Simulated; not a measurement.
# Ir2CB2Br, BLYP: a self-consistent calculation at fixed positions

Program: an electronic-structure code (development build), plane waves with its own PAW datasets. The cell is a known structure type with other elements put in, at an estimated volume. It was generated, and needn't be a real material.

## Input

Lengths are in Å, energies in eV and positions fractional. Keys for the starting density, mixing and convergence are left out.

```yaml
crystal:
  lattice:
    - [0.0, 3.820194, 0.0]
    - [3.820194, 0.0, 0.0]
    - [1.910097, 1.910097, -5.139744]
  atoms:
    - { symbol: Ir, position: [0.75, 0.25, 0.5] }
    - { symbol: Ir, position: [0.25, 0.75, 0.5] }
    - { symbol: C, position: [0.0, 0.0, 0.0] }
    - { symbol: B, position: [0.145, 0.145, 0.71] }
    - { symbol: B, position: [0.855, 0.855, 0.29] }
    - { symbol: Br, position: [0.5, 0.5, 0.0] }
kpoints:
  mp_grid: { grid: [5, 5, 4], shift: [0.0, 0.0, 0.5] }
magnetization:
  spin_polarized: false
scf:
  occupations: { method: fermi_dirac }
  lower_state_search: "off"
hamiltonian:
  pseudopotentials: { kind: paw }
  xc: blyp
basis:
  ecutwfc: 420
```

## Result

- Free energy: -27277.2475 eV per cell, -4546.2079 eV per atom (its zero depends on the PAW datasets)
- Energy extrapolated to zero smearing: -27277.1795 eV per cell
- Valence electrons: 51
- k-points at the start of the run: 30
- Spin: not polarised

Electrons near each atom are the smooth valence density's integral over a sphere (radii in Å: Ir 1.40, C 1.06, B 1.15, Br 1.40). The spheres may overlap, only waves up to 11 Å⁻¹ are summed, and the values aren't ionic charges.

| Atom | Electrons |
|---|---|
| Ir 1 | 16.30 |
| Ir 2 | 16.30 |
| C 3 | 3.91 |
| B 4 | 3.56 |
| B 5 | 3.56 |
| Br 6 | 5.98 |

Long-wave Fourier components of the smooth valence density, as its integral over the cell times exp(-iG·r), in electrons:

| h k l | d, Å | Re | Im |
|---|---|---|---|
| 0 0 1 | 5.140 | -20.7 | 0.00 |
| 0 1 0 | 3.581 | 1.14 | 0.00 |
| 0 1 1 | 3.581 | 1.14 | 0.00 |
| 1 0 0 | 3.581 | 1.14 | 0.00 |
| 1 0 1 | 3.581 | 1.14 | 0.00 |
| 1 1 1 | 2.701 | -11.2 | 0.00 |
| 1 -1 0 | 2.701 | -11.2 | 0.00 |
| 0 0 2 | 2.570 | 18.7 | 0.00 |
| 0 1 2 | 2.551 | -2.11 | 0.00 |
| 0 1 -1 | 2.551 | -2.11 | 0.00 |
| 1 0 2 | 2.551 | -2.11 | 0.00 |
| 1 0 -1 | 2.551 | -2.11 | 0.00 |
| 1 1 0 | 2.391 | 18.2 | 0.00 |
| 1 1 2 | 2.391 | 18.2 | 0.00 |

This state isn't known to be the ground state.
